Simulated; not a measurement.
# Eu2Se8K2P2, PBE: a self-consistent calculation at fixed positions

Program: an electronic-structure code (development build), plane waves with its own PAW datasets. The cell is a slab in vacuum. It was generated, and needn't be a real material.

## Input

Lengths are in Å, energies in eV and positions fractional. Keys for the starting density, mixing and convergence are left out.

```yaml
crystal:
  lattice:
    - [6.722713, 0.0, 0.0]
    - [-0.234031, 6.904454, 0.0]
    - [0.0, 0.0, 20.955838]
  atoms:
    - { symbol: Eu, position: [0.379403, 0.228799, 0.364321] }
    - { symbol: Eu, position: [0.971579, 0.738006, 0.318736] }
    - { symbol: Se, position: [0.006157, 0.257283, 0.082339] }
    - { symbol: Se, position: [0.687621, 0.717972, 0.207602] }
    - { symbol: Se, position: [0.804169, 0.219085, 0.324648] }
    - { symbol: Se, position: [0.474528, 0.714884, 0.363514] }
    - { symbol: Se, position: [0.245462, 0.987596, 0.250112] }
    - { symbol: Se, position: [0.436893, 0.493063, 0.051144] }
    - { symbol: Se, position: [0.478682, 0.998806, 0.042813] }
    - { symbol: Se, position: [0.255512, 0.480472, 0.248072] }
    - { symbol: K, position: [0.605107, 0.229306, 0.172997] }
    - { symbol: K, position: [0.096001, 0.739906, 0.116549] }
    - { symbol: P, position: [0.273782, 0.234513, 0.02911] }
    - { symbol: P, position: [0.374782, 0.713912, 0.272802] }
kpoints:
  mp_grid: { grid: [3, 3, 1], shift: [0.5, 0.5, 0.0] }
magnetization:
  spin_polarized: false
scf:
  occupations: { method: fermi_dirac }
  lower_state_search: "off"
hamiltonian:
  pseudopotentials: { kind: paw }
  xc: pbe
basis:
  ecutwfc: 420
```

## Result

- Free energy: -65865.5001 eV per cell, -4704.6786 eV per atom (its zero depends on the PAW datasets)
- Energy extrapolated to zero smearing: -65864.5241 eV per cell
- Valence electrons: 190
- k-points at the start of the run: 5
- Spin: not polarised

Electrons near each atom are the smooth valence density's integral over a sphere (radii in Å: Eu 1.40, Se 1.40, K 1.40, P 1.39). The spheres may overlap, only waves up to 11 Å⁻¹ are summed, and the values aren't ionic charges.

| Atom | Electrons |
|---|---|
| Eu 1 | 14.70 |
| Eu 2 | 14.73 |
| Se 3 | 15.10 |
| Se 4 | 14.97 |
| Se 5 | 14.88 |
| Se 6 | 15.30 |
| Se 7 | 15.21 |
| Se 8 | 15.10 |
| Se 9 | 15.00 |
| Se 10 | 15.57 |
| K 11 | 7.83 |
| K 12 | 7.82 |
| P 13 | 5.02 |
| P 14 | 6.14 |

Long-wave Fourier components of the smooth valence density, as the integral over the cell of the density times exp(-iG·r), in electrons:

| h k l | d, Å | Re | Im |
|---|---|---|---|
| 0 0 1 | 20.956 | 28.0 | -137 |
| 0 0 2 | 10.478 | -38.6 | 1.45 |
| 0 0 3 | 6.985 | 54.7 | -11.0 |
| 0 1 0 | 6.904 | -3.06 | -1.61 |
| 1 0 0 | 6.719 | -28.1 | -25.9 |
| 0 1 1 | 6.558 | 6.72 | -7.68 |
| 0 1 -1 | 6.558 | -8.17 | -14.6 |
| 1 0 1 | 6.398 | -21.0 | 3.64 |
| 1 0 -1 | 6.398 | 9.43 | -19.9 |
| 0 1 2 | 5.765 | -3.17 | -18.8 |
| 0 1 -2 | 5.765 | 8.39 | -25.1 |
| 1 0 2 | 5.656 | -13.6 | -6.87 |
| 1 0 -2 | 5.656 | -12.5 | 4.64 |
| 0 0 4 | 5.239 | 1.66 | -58.6 |

This state isn't known to be the ground state. Spin polarisation was switched off, and a magnetic state may lie much lower.
